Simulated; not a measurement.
# Au2Ag2Te4, PBE: a self-consistent calculation at fixed positions

Program: an electronic-structure code (development build), plane waves with its own PAW datasets. The cell is strained, with displaced atoms. It was generated, and needn't be a real material.

## Input

Lengths are in Å, energies in eV and positions fractional. Keys for the starting density, mixing and convergence are left out.

```yaml
crystal:
  lattice:
    - [5.211781, -0.057899, -0.021872]
    - [-0.049932, 4.460128, -0.034319]
    - [-0.026466, -0.057816, 7.052169]
  atoms:
    - { symbol: Au, position: [0.977153, 0.995549, 0.996855] }
    - { symbol: Au, position: [0.03115, 0.995868, 0.512504] }
    - { symbol: Ag, position: [0.4985, 0.505008, 0.001058] }
    - { symbol: Ag, position: [0.451775, 0.516273, 0.496427] }
    - { symbol: Te, position: [0.639968, 0.985978, 0.24581] }
    - { symbol: Te, position: [0.351872, 0.020351, 0.738131] }
    - { symbol: Te, position: [0.100321, 0.507323, 0.2703] }
    - { symbol: Te, position: [0.91339, 0.544989, 0.749118] }
kpoints:
  mp_grid: { grid: [4, 4, 3], shift: [0.0, 0.5, 0.5] }
magnetization:
  spin_polarized: false
scf:
  occupations: { method: fermi_dirac }
  lower_state_search: "off"
hamiltonian:
  pseudopotentials: { kind: paw }
  xc: pbe
basis:
  ecutwfc: 420
```

## Result

- Free energy: -69394.4017 eV per cell, -8674.3002 eV per atom (its zero depends on the PAW datasets)
- Energy extrapolated to zero smearing: -69394.3199 eV per cell
- Valence electrons: 140
- k-points at the start of the run: 24
- Spin: not polarised

Electrons near each atom are the smooth valence density's integral over a sphere (radii in Å: Au 1.40, Ag 1.40, Te 1.40). The spheres may overlap, only waves up to 11 Å⁻¹ are summed, and the values aren't ionic charges.

| Atom | Electrons |
|---|---|
| Au 1 | 18.06 |
| Au 2 | 18.24 |
| Ag 3 | 18.11 |
| Ag 4 | 18.29 |
| Te 5 | 14.25 |
| Te 6 | 14.44 |
| Te 7 | 14.28 |
| Te 8 | 14.22 |

Long-wave Fourier components of the smooth valence density, as its integral over the cell times exp(-iG·r), in electrons:

| h k l | d, Å | Re | Im |
|---|---|---|---|
| 0 0 1 | 7.051 | -2.49 | 1.26 |
| 1 0 0 | 5.211 | 5.05 | -7.20 |
| 0 1 0 | 4.459 | -0.70 | 6.37 |
| 1 0 -1 | 4.207 | -7.04 | 8.14 |
| 1 0 1 | 4.174 | 4.11 | 14.1 |
| 0 1 -1 | 3.796 | 1.13 | -2.99 |
| 0 1 1 | 3.742 | 0.70 | 1.11 |
| 0 0 2 | 3.526 | 12.2 | -0.69 |
| 1 -1 0 | 3.426 | 25.2 | 2.23 |
| 1 1 0 | 3.351 | 19.8 | 6.12 |
| 1 -1 1 | 3.090 | 31.4 | 2.66 |
| 1 -1 -1 | 3.073 | -26.2 | -3.33 |
| 1 1 -1 | 3.047 | -20.5 | 2.11 |
| 1 1 1 | 3.006 | 23.4 | 0.18 |

This state isn't known to be the ground state.
